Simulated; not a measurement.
# MnAs2Ir6, PBEsol: a self-consistent calculation at fixed positions

Program: an electronic-structure code (development build), plane waves with its own PAW datasets. The cell is a known structure type with other elements put in, at an estimated volume. It was generated, and needn't be a real material.

## Input

Lengths are in Å, energies in eV and positions fractional. Keys for the starting density, mixing and convergence are left out.

```yaml
crystal:
  lattice:
    - [5.210455, 0.0, 0.0]
    - [-2.605228, 4.512389, 0.0]
    - [0.0, 0.0, 5.252662]
  atoms:
    - { symbol: Mn, position: [0.0, 0.0, 0.0] }
    - { symbol: As, position: [0.33333, 0.66667, 0.5] }
    - { symbol: As, position: [0.66667, 0.33333, 0.5] }
    - { symbol: Ir, position: [0.6243, 0.0, 0.2913] }
    - { symbol: Ir, position: [0.0, 0.6243, 0.2913] }
    - { symbol: Ir, position: [0.3757, 0.3757, 0.2913] }
    - { symbol: Ir, position: [0.0, 0.3757, 0.7087] }
    - { symbol: Ir, position: [0.3757, 0.0, 0.7087] }
    - { symbol: Ir, position: [0.6243, 0.6243, 0.7087] }
kpoints:
  mp_grid: { grid: [4, 4, 4], shift: [0.0, 0.0, 0.5] }
magnetization:
  spin_polarized: false
scf:
  occupations: { method: fermi_dirac }
  lower_state_search: "off"
hamiltonian:
  pseudopotentials: { kind: paw }
  xc: pbesol
basis:
  ecutwfc: 420
```

## Result

- Free energy: -84253.5776 eV per cell, -9361.5086 eV per atom (its zero depends on the PAW datasets)
- Energy extrapolated to zero smearing: -84253.4109 eV per cell
- Valence electrons: 147
- k-points at the start of the run: 10
- Spin: not polarised

Electrons near each atom are the smooth valence density's integral over a sphere (radii in Å: Mn 1.40, As 1.40, Ir 1.40). The spheres may overlap, only waves up to 11 Å⁻¹ are summed, and the values aren't ionic charges.

| Atom | Electrons |
|---|---|
| Mn 1 | 14.94 |
| As 2 | 20.38 |
| As 3 | 20.38 |
| Ir 4 | 17.26 |
| Ir 5 | 17.26 |
| Ir 6 | 17.26 |
| Ir 7 | 17.26 |
| Ir 8 | 17.26 |
| Ir 9 | 17.26 |

Long-wave Fourier components of the smooth valence density, as its integral over the cell times exp(-iG·r), in electrons:

| h k l | d, Å | Re | Im |
|---|---|---|---|
| 0 0 1 | 5.253 | -34.5 | 0.00 |
| 1 0 0 | 4.512 | -10.9 | 0.00 |
| 1 -1 0 | 4.512 | -10.9 | 0.00 |
| 0 1 0 | 4.512 | -10.9 | 0.00 |
| 1 0 1 | 3.423 | 24.5 | 0.00 |
| 1 0 -1 | 3.423 | 24.5 | 0.00 |
| 1 -1 1 | 3.423 | 24.5 | 0.00 |
| 1 -1 -1 | 3.423 | 24.5 | 0.00 |
| 0 1 1 | 3.423 | 24.5 | 0.00 |
| 0 1 -1 | 3.423 | 24.5 | 0.00 |
| 0 0 2 | 2.626 | -16.8 | 0.00 |
| 1 1 0 | 2.605 | 3.59 | 0.00 |
| 1 -2 0 | 2.605 | 3.59 | 0.00 |
| 2 -1 0 | 2.605 | 3.59 | 0.00 |

This state isn't known to be the ground state.
